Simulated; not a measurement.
# N4S4C4Eu2, PBE: a self-consistent calculation at fixed positions

Program: an electronic-structure code (development build), plane waves with its own PAW datasets. The cell is strained, with displaced atoms. It was generated, and needn't be a real material.

## Input

Lengths are in Å, energies in eV and positions fractional. Keys for the starting density, mixing and convergence are left out.

```yaml
crystal:
  lattice:
    - [5.009063, 3.406575, -0.023654]
    - [4.97881, -3.36174, -0.030109]
    - [0.27415, -0.006935, -8.303942]
  atoms:
    - { symbol: "N", position: [0.715347, 0.162171, 0.446574] }
    - { symbol: "N", position: [0.835138, 0.28616, 0.051935] }
    - { symbol: "N", position: [0.283677, 0.832775, 0.551293] }
    - { symbol: "N", position: [0.16555, 0.721531, 0.946383] }
    - { symbol: S, position: [0.242415, 0.34674, 0.326533] }
    - { symbol: S, position: [0.64812, 0.759609, 0.176944] }
    - { symbol: S, position: [0.756281, 0.650945, 0.66976] }
    - { symbol: S, position: [0.346927, 0.240681, 0.826374] }
    - { symbol: C, position: [0.517391, 0.245463, 0.39736] }
    - { symbol: C, position: [0.759337, 0.484443, 0.105614] }
    - { symbol: C, position: [0.483861, 0.750061, 0.60514] }
    - { symbol: C, position: [0.24742, 0.515686, 0.899237] }
    - { symbol: Eu, position: [0.10113, 0.898596, 0.247969] }
    - { symbol: Eu, position: [0.904274, 0.095748, 0.749212] }
kpoints:
  mp_grid: { grid: [3, 3, 2], shift: [0.0, 0.5, 0.0] }
magnetization:
  spin_polarized: false
scf:
  occupations: { method: fermi_dirac }
  lower_state_search: "off"
hamiltonian:
  pseudopotentials: { kind: paw }
  xc: pbe
basis:
  ecutwfc: 420
```

## Result

- Free energy: -23672.2713 eV per cell, -1690.8765 eV per atom (its zero depends on the PAW datasets)
- Energy extrapolated to zero smearing: -23671.3469 eV per cell
- Valence electrons: 94
- k-points at the start of the run: 10
- Spin: not polarised

Electrons near each atom are the smooth valence density's integral over a sphere (radii in Å: N 1.02, S 1.32, C 1.06, Eu 1.40). The spheres may overlap, only waves up to 11 Å⁻¹ are summed, and the values aren't ionic charges.

| Atom | Electrons |
|---|---|
| N 1 | 5.27 |
| N 2 | 5.25 |
| N 3 | 5.21 |
| N 4 | 5.21 |
| S 5 | 5.60 |
| S 6 | 5.61 |
| S 7 | 5.66 |
| S 8 | 5.60 |
| C 9 | 4.71 |
| C 10 | 4.69 |
| C 11 | 4.67 |
| C 12 | 4.61 |
| Eu 13 | 14.66 |
| Eu 14 | 14.66 |

Long-wave Fourier components of the smooth valence density, as its integral over the cell times exp(-iG·r), in electrons:

| h k l | d, Å | Re | Im |
|---|---|---|---|
| 0 0 1 | 8.302 | -0.09 | -0.17 |
| 1 0 0 | 5.625 | 13.8 | -0.47 |
| 0 1 0 | 5.578 | 13.9 | 0.49 |
| 1 1 0 | 4.990 | 25.4 | -0.24 |
| 1 0 1 | 4.701 | 1.38 | -0.10 |
| 0 1 1 | 4.681 | -0.80 | 0.23 |
| 1 0 -1 | 4.614 | 15.5 | -0.62 |
| 0 1 -1 | 4.582 | -15.1 | -0.28 |
| 1 1 1 | 4.351 | 0.21 | 0.08 |
| 1 1 -1 | 4.206 | 0.10 | -0.42 |
| 0 0 2 | 4.151 | -16.8 | -0.34 |
| 1 -1 0 | 3.384 | 1.64 | -0.21 |
| 1 0 2 | 3.373 | -1.95 | -0.14 |
| 0 1 2 | 3.368 | -1.96 | -0.21 |

This state isn't known to be the ground state.
